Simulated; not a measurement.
# SnRhSc, PBE: a self-consistent calculation at fixed positions

Program: an electronic-structure code (development build), plane waves with its own PAW datasets. The cell is a known structure type with other elements put in, then strained and with its atoms displaced. It was generated, and needn't be a real material.

## Input

Lengths are in Å, energies in eV and positions fractional. Keys for the starting density, mixing and convergence are left out.

```yaml
crystal:
  lattice:
    - [-0.025706, 3.218063, 3.11059]
    - [3.132468, 0.075422, 3.009462]
    - [3.263025, 3.247491, -0.055134]
  atoms:
    - { symbol: Sn, position: [0.010356, 0.001504, 0.994546] }
    - { symbol: Rh, position: [0.749055, 0.748282, 0.755666] }
    - { symbol: Sc, position: [0.495644, 0.503353, 0.510018] }
kpoints:
  mp_grid: { grid: [5, 5, 5], shift: [0.5, 0.0, 0.5] }
magnetization:
  spin_polarized: false
scf:
  occupations: { method: fermi_dirac }
  lower_state_search: "off"
hamiltonian:
  pseudopotentials: { kind: paw }
  xc: pbe
basis:
  ecutwfc: 420
```

## Result

- Free energy: -14565.0839 eV per cell, -4855.0280 eV per atom (its zero depends on the PAW datasets)
- Energy extrapolated to zero smearing: -14565.0284 eV per cell
- Valence electrons: 42
- k-points at the start of the run: 63
- Spin: not polarised

Electrons near each atom are the smooth valence density's integral over a sphere (radii in Å: Sn 1.40, Rh 1.40, Sc 1.40). The spheres may overlap, only waves up to 11 Å⁻¹ are summed, and the values aren't ionic charges.

| Atom | Electrons |
|---|---|
| Sn 1 | 12.39 |
| Rh 2 | 16.44 |
| Sc 3 | 9.59 |

Long-wave Fourier components of the smooth valence density, as its integral over the cell times exp(-iG·r), in electrons:

| h k l | d, Å | Re | Im |
|---|---|---|---|
| 0 0 1 | 3.733 | 2.67 | 13.3 |
| 1 0 0 | 3.691 | 2.10 | 11.6 |
| 1 1 1 | 3.647 | 1.95 | -12.3 |
| 0 1 0 | 3.534 | 1.99 | 12.2 |
| 0 1 1 | 3.206 | 3.89 | -0.06 |
| 1 0 1 | 3.193 | 3.90 | -0.17 |
| 1 1 0 | 3.084 | 3.74 | -0.76 |
| 1 1 2 | 2.301 | 19.1 | -1.06 |
| 1 0 -1 | 2.280 | 18.9 | 0.15 |
| 2 1 1 | 2.236 | 18.4 | -0.87 |
| 1 -1 0 | 2.226 | 18.4 | -0.14 |
| 0 1 -1 | 2.201 | 18.1 | 0.28 |
| 1 2 1 | 2.169 | 17.8 | -0.70 |
| 0 1 2 | 1.969 | 0.75 | -5.51 |

This state isn't known to be the ground state.
